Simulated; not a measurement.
# FeF6Rb2Na, PBEsol +U: a self-consistent calculation at fixed positions

Program: an electronic-structure code (development build), plane waves with its own PAW datasets. The cell is strained, with displaced atoms. It was generated, and needn't be a real material.

## Input

Lengths are in Å, energies in eV and positions fractional. Keys for the starting density, mixing and convergence are left out.

```yaml
crystal:
  lattice:
    - [0.066103, 4.146046, 4.186017]
    - [4.158964, 0.041223, 4.210898]
    - [4.167885, 4.179848, 0.032302]
  atoms:
    - { symbol: Fe, position: [0.994861, 0.018419, 0.98333] }
    - { symbol: F, position: [0.774533, 0.2364, 0.215741] }
    - { symbol: F, position: [0.228271, 0.761612, 0.230892] }
    - { symbol: F, position: [0.221463, 0.778742, 0.765015] }
    - { symbol: F, position: [0.783184, 0.239719, 0.762809] }
    - { symbol: F, position: [0.233929, 0.217399, 0.766893] }
    - { symbol: F, position: [0.820957, 0.75494, 0.223277] }
    - { symbol: Rb, position: [0.274937, 0.254692, 0.22659] }
    - { symbol: Rb, position: [0.755875, 0.751183, 0.753834] }
    - { symbol: Na, position: [0.504856, 0.477662, 0.515348] }
kpoints:
  mp_grid: { grid: [4, 4, 4], shift: [0.0, 0.0, 0.0] }
magnetization:
  spin_polarized: true
scf:
  occupations: { method: gaussian, width: 0.1798 }
hamiltonian:
  pseudopotentials: { kind: paw }
  xc: pbesol
  hubbard:
    projectors: all-electron-ortho-atomic
    sites: [{ species: Fe, l: d, u_eff: 6.09 }]
    double_counting: amf
basis:
  ecutwfc: 420
```

## Result

- Free energy: -17173.8091 eV per cell, -1717.3809 eV per atom (its zero depends on the PAW datasets)
- Energy extrapolated to zero smearing: -17173.8091 eV per cell
- Valence electrons: 85
- k-points at the start of the run: 36
- Spin: collinear
- Total spin moment of the cell: about 1.0 μB

Electrons near each atom are the smooth valence density's integral over a sphere (radii in Å: Fe 1.40, F 0.96, Rb 1.40, Na 1.40). The spheres may overlap, only waves up to 11 Å⁻¹ are summed, and the values aren't ionic charges. The spin moments are the program's own, from other spheres that don't overlap.

| Atom | Electrons | Spin moment, μB |
|---|---|---|
| Fe 1 | 17.01 | 0.75 |
| F 2 | 6.73 | 0.02 |
| F 3 | 6.69 | 0.01 |
| F 4 | 6.72 | 0.01 |
| F 5 | 6.76 | 0.02 |
| F 6 | 6.74 | 0.02 |
| F 7 | 6.72 | 0.02 |
| Rb 8 | 7.48 | 0.00 |
| Rb 9 | 7.47 | 0.00 |
| Na 10 | 8.46 | 0.00 |

Eigenvalues of the Hubbard occupation matrices (spin up; spin down):

- Fe 1 3d: 0.21 0.22 1.00 1.00 1.00; 0.09 0.23 0.25 1.00 1.00

Long-wave Fourier components of the smooth valence density, as its integral over the cell times exp(-iG·r), in electrons:

| h k l | d, Å | Re | Im |
|---|---|---|---|
| 1 1 1 | 4.848 | 13.0 | -0.03 |
| 0 0 1 | 4.798 | 11.8 | 2.36 |
| 0 1 0 | 4.783 | 9.70 | -2.50 |
| 1 0 0 | 4.745 | 12.8 | 0.03 |
| 1 1 0 | 4.182 | 22.1 | 1.13 |
| 1 0 1 | 4.142 | 21.2 | 0.59 |
| 0 1 1 | 4.130 | 21.6 | 1.20 |
| 1 2 1 | 2.959 | 15.8 | -0.97 |
| 1 1 2 | 2.951 | 15.6 | -0.25 |
| 2 1 1 | 2.945 | 17.2 | 2.38 |
| 0 1 -1 | 2.941 | 14.8 | -3.02 |
| 1 0 -1 | 2.918 | 16.2 | 0.28 |
| 1 -1 0 | 2.898 | 14.8 | -3.15 |
| 2 2 1 | 2.532 | 1.50 | -0.67 |

This state isn't known to be the ground state.
